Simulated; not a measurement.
# Fe4Ti4O12, PBE +U: a self-consistent calculation at fixed positions

Program: an electronic-structure code (development build), plane waves with its own PAW datasets. The cell matches entry 9000909 of the Crystallography Open Database, at 1.021 times its volume per atom.

## Input

Lengths are in Å, energies in eV and positions fractional. Keys for the starting density, mixing and convergence are left out.

```yaml
crystal:
  lattice:
    - [2.58206511, -1.49074985, 9.52463799]
    - [-2.58206511, 1.49075992, 4.762319]
    - [2.58206511, 4.4722697, 0.0]
  atoms:
    - { symbol: Fe, position: [0.35689, 0.35689, 0.0] }
    - { symbol: Fe, position: [0.85689, 0.35689, 0.5] }
    - { symbol: Fe, position: [0.14311, 0.64311, 0.5] }
    - { symbol: Fe, position: [0.64311, 0.64311, 0.0] }
    - { symbol: Ti, position: [0.14722, 0.14722, 0.0] }
    - { symbol: Ti, position: [0.64722, 0.14722, 0.5] }
    - { symbol: Ti, position: [0.35278, 0.85278, 0.5] }
    - { symbol: Ti, position: [0.85278, 0.85278, 0.0] }
    - { symbol: O, position: [0.39206, 0.95076, 0.17209] }
    - { symbol: O, position: [0.89206, 0.95076, 0.67209] }
    - { symbol: O, position: [0.085365, 0.56415, 0.134605] }
    - { symbol: O, position: [0.585365, 0.56415, 0.634605] }
    - { symbol: O, position: [0.257455, 0.21997, 0.693305] }
    - { symbol: O, position: [0.757455, 0.21997, 0.193305] }
    - { symbol: O, position: [0.10794, 0.04924, 0.32791] }
    - { symbol: O, position: [0.60794, 0.04924, 0.82791] }
    - { symbol: O, position: [0.414635, 0.43585, 0.365395] }
    - { symbol: O, position: [0.914635, 0.43585, 0.865395] }
    - { symbol: O, position: [0.242545, 0.78003, 0.806695] }
    - { symbol: O, position: [0.742545, 0.78003, 0.306695] }
kpoints:
  mp_grid: { grid: [3, 4, 4], shift: [0.5, 0.0, 0.0] }
magnetization:
  spin_polarized: true
scf:
  occupations: { method: fermi_dirac }
hamiltonian:
  pseudopotentials: { kind: paw }
  xc: pbe
  hubbard:
    projectors: all-electron-ortho-atomic
    sites: [{ species: Ti, l: d, u: 4.72, j: 0.99 }]
basis:
  ecutwfc: 420
```

## Result

- Free energy: -34731.2204 eV per cell, -1736.5610 eV per atom (its zero depends on the PAW datasets)
- Energy extrapolated to zero smearing: -34731.0489 eV per cell
- Valence electrons: 184
- k-points at the start of the run: 26
- Spin: collinear
- Total spin moment of the cell: about 16.0 μB

Electrons near each atom are the smooth valence density's integral over a sphere (radii in Å: Fe 1.40, Ti 1.40, O 0.95). The spheres may overlap, only waves up to 11 Å⁻¹ are summed, and the values aren't ionic charges. The spin moments are the program's own, from other spheres that don't overlap.

| Atom | Electrons | Spin moment, μB |
|---|---|---|
| Fe 1 | 15.28 | 3.38 |
| Fe 2 | 15.28 | 3.38 |
| Fe 3 | 15.28 | 3.38 |
| Fe 4 | 15.28 | 3.38 |
| Ti 5 | 11.76 | 0.04 |
| Ti 6 | 11.76 | 0.04 |
| Ti 7 | 11.76 | 0.04 |
| Ti 8 | 11.76 | 0.04 |
| O 9 | 5.73 | 0.08 |
| O 10 | 5.73 | 0.08 |
| O 11 | 5.73 | 0.08 |
| O 12 | 5.73 | 0.08 |
| O 13 | 5.73 | 0.08 |
| O 14 | 5.73 | 0.08 |
| O 15 | 5.73 | 0.08 |
| O 16 | 5.73 | 0.08 |
| O 17 | 5.73 | 0.08 |
| O 18 | 5.73 | 0.08 |
| O 19 | 5.73 | 0.08 |
| O 20 | 5.73 | 0.08 |

Long-wave Fourier components of the smooth valence density, as its integral over the cell times exp(-iG·r), in electrons:

| h k l | d, Å | Re | Im |
|---|---|---|---|
| 2 1 0 | 4.762 | 8.11 | 0.00 |
| 1 0 1 | 4.268 | -6.73 | 0.00 |
| 0 1 0 | 4.268 | -6.73 | 0.00 |
| 1 0 -1 | 4.268 | -6.73 | 0.00 |
| 1 1 1 | 3.791 | -26.7 | 0.00 |
| 1 1 -1 | 3.791 | -26.7 | 0.00 |
| 2 0 0 | 3.791 | -26.7 | 0.00 |
| 2 2 0 | 2.791 | -57.2 | 0.00 |
| 3 1 1 | 2.791 | -57.2 | 0.00 |
| 3 1 -1 | 2.791 | -57.2 | 0.00 |
| 0 0 2 | 2.582 | 43.2 | 0.00 |
| 1 -1 -1 | 2.582 | 43.2 | 0.00 |
| 1 -1 1 | 2.582 | 43.2 | 0.00 |
| 3 2 1 | 2.408 | 3.91 | 0.00 |

This state isn't known to be the ground state.
